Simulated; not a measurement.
# HoCo3B2, r2SCAN: a self-consistent calculation at fixed positions

Program: an electronic-structure code (development build), plane waves with its own PAW datasets. The cell is strained, with displaced atoms. It was generated, and needn't be a real material.

## Input

Lengths are in Å, energies in eV and positions fractional. Keys for the starting density, mixing and convergence are left out.

```yaml
crystal:
  lattice:
    - [4.968929, -0.107104, -0.035776]
    - [-2.577219, 4.599215, -0.127142]
    - [-0.021552, -0.100887, 3.004152]
  atoms:
    - { symbol: Ho, position: [0.008415, 0.008177, 0.018626] }
    - { symbol: Co, position: [0.481507, 0.001814, 0.457884] }
    - { symbol: Co, position: [0.48716, 0.50111, 0.504134] }
    - { symbol: Co, position: [0.023983, 0.508639, 0.49441] }
    - { symbol: B, position: [0.325331, 0.670011, 0.984215] }
    - { symbol: B, position: [0.683187, 0.357007, 0.012752] }
kpoints:
  mp_grid: { grid: [4, 4, 6], shift: [0.5, 0.5, 0.0] }
magnetization:
  spin_polarized: false
scf:
  occupations: { method: fermi_dirac, width: 0.014 }
  lower_state_search: standard
hamiltonian:
  pseudopotentials: { kind: paw }
  xc: r2scan
basis:
  ecutwfc: 500
```

## Result

- Free energy: -27036.7826 eV per cell, -4506.1304 eV per atom (its zero depends on the PAW datasets)
- Energy extrapolated to zero smearing: -27036.7744 eV per cell
- Valence electrons: 78
- k-points at the start of the run: 48
- Spin: not polarised

Electrons near each atom are the smooth valence density's integral over a sphere (radii in Å: Ho 1.40, Co 1.39, B 1.15). The spheres may overlap, only waves up to 11 Å⁻¹ are summed, and the values aren't ionic charges.

| Atom | Electrons |
|---|---|
| Ho 1 | 19.06 |
| Co 2 | 17.16 |
| Co 3 | 17.27 |
| Co 4 | 17.49 |
| B 5 | 3.13 |
| B 6 | 2.88 |

Long-wave Fourier components of the smooth valence density, as its integral over the cell times exp(-iG·r), in electrons:

| h k l | d, Å | Re | Im |
|---|---|---|---|
| 0 1 0 | 4.535 | -0.29 | 0.08 |
| 1 -1 0 | 4.436 | 0.00 | 0.68 |
| 1 0 0 | 4.279 | 0.12 | -5.91 |
| 0 0 1 | 2.999 | -21.3 | -5.01 |
| 1 -2 0 | 2.633 | 2.67 | -2.31 |
| 0 1 -1 | 2.581 | 23.1 | 3.29 |
| 1 1 0 | 2.535 | 2.45 | 0.53 |
| 1 0 -1 | 2.510 | 22.1 | 2.42 |
| 1 -1 1 | 2.505 | 21.0 | 1.52 |
| 2 -1 0 | 2.483 | 2.30 | 3.03 |
| 1 -1 -1 | 2.465 | 21.8 | -3.00 |
| 0 1 1 | 2.429 | 21.6 | -5.22 |
| 1 0 1 | 2.405 | 20.9 | 4.10 |
| 0 2 0 | 2.268 | 41.7 | -2.57 |

This state isn't known to be the ground state.
